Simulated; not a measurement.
# Sc2Ga2, HSE06: a self-consistent calculation at fixed positions

Program: an electronic-structure code (development build), plane waves with its own PAW datasets. The cell matches entry 2310243 of the Crystallography Open Database, at 0.984 times its volume per atom.

## Input

Lengths are in Å, energies in eV and positions fractional. Keys for the starting density, mixing and convergence are left out.

```yaml
crystal:
  lattice:
    - [4.000851, 0.0, 0.0]
    - [2.000425, -5.075669, 0.0]
    - [0.0, 0.0, -3.874519]
  atoms:
    - { symbol: Sc, position: [0.138, 0.724, 0.75] }
    - { symbol: Sc, position: [0.862, 0.276, 0.25] }
    - { symbol: Ga, position: [0.417, 0.166, 0.75] }
    - { symbol: Ga, position: [0.583, 0.834, 0.25] }
kpoints:
  mp_grid: { grid: [3, 2, 3], shift: [0, 0, 0] }
magnetization:
  spin_polarized: false
scf:
  occupations: { method: fermi_dirac }
hamiltonian:
  pseudopotentials: { kind: paw }
  xc: hse06
basis:
  ecutwfc: 420
```

## Result

The hybrid ran on the mesh above. Its free energy and density were then corrected to a 5×4×5 mesh, by adding the change that a PBE run showed between the two meshes.

- Free energy: -11841.3955 eV per cell, -2960.3489 eV per atom (its zero depends on the PAW datasets)
- Valence electrons: 48
- k-points at the start of the run: 8
- Spin: not polarised

Electrons near each atom are the smooth valence density's integral over a sphere (radii in Å: Sc 1.40, Ga 1.40). The spheres may overlap, only waves up to 11 Å⁻¹ are summed, and the values aren't ionic charges.

| Atom | Electrons |
|---|---|
| Sc 1 | 9.39 |
| Sc 2 | 9.39 |
| Ga 3 | 12.34 |
| Ga 4 | 12.34 |

Long-wave Fourier components of the smooth valence density, as its integral over the cell times exp(-iG·r), in electrons:

| h k l | d, Å | Re | Im |
|---|---|---|---|
| 0 1 0 | 5.076 | 8.56 | 0.00 |
| 1 0 0 | 3.722 | -8.03 | 0.00 |
| 1 1 0 | 3.722 | -8.03 | 0.00 |
| 0 1 1 | 3.080 | 3.52 | 0.00 |
| 0 1 -1 | 3.080 | -3.52 | 0.00 |
| 1 0 1 | 2.684 | 17.1 | 0.00 |
| 1 0 -1 | 2.684 | -17.1 | 0.00 |
| 1 1 1 | 2.684 | -17.1 | 0.00 |
| 1 1 -1 | 2.684 | 17.1 | 0.00 |
| 1 2 0 | 2.584 | -9.36 | 0.00 |
| 1 -1 0 | 2.584 | -9.37 | 0.00 |
| 0 2 0 | 2.538 | -18.3 | 0.00 |
| 1 2 1 | 2.150 | -19.1 | 0.00 |
| 1 2 -1 | 2.150 | 19.1 | 0.00 |

This state isn't known to be the ground state.
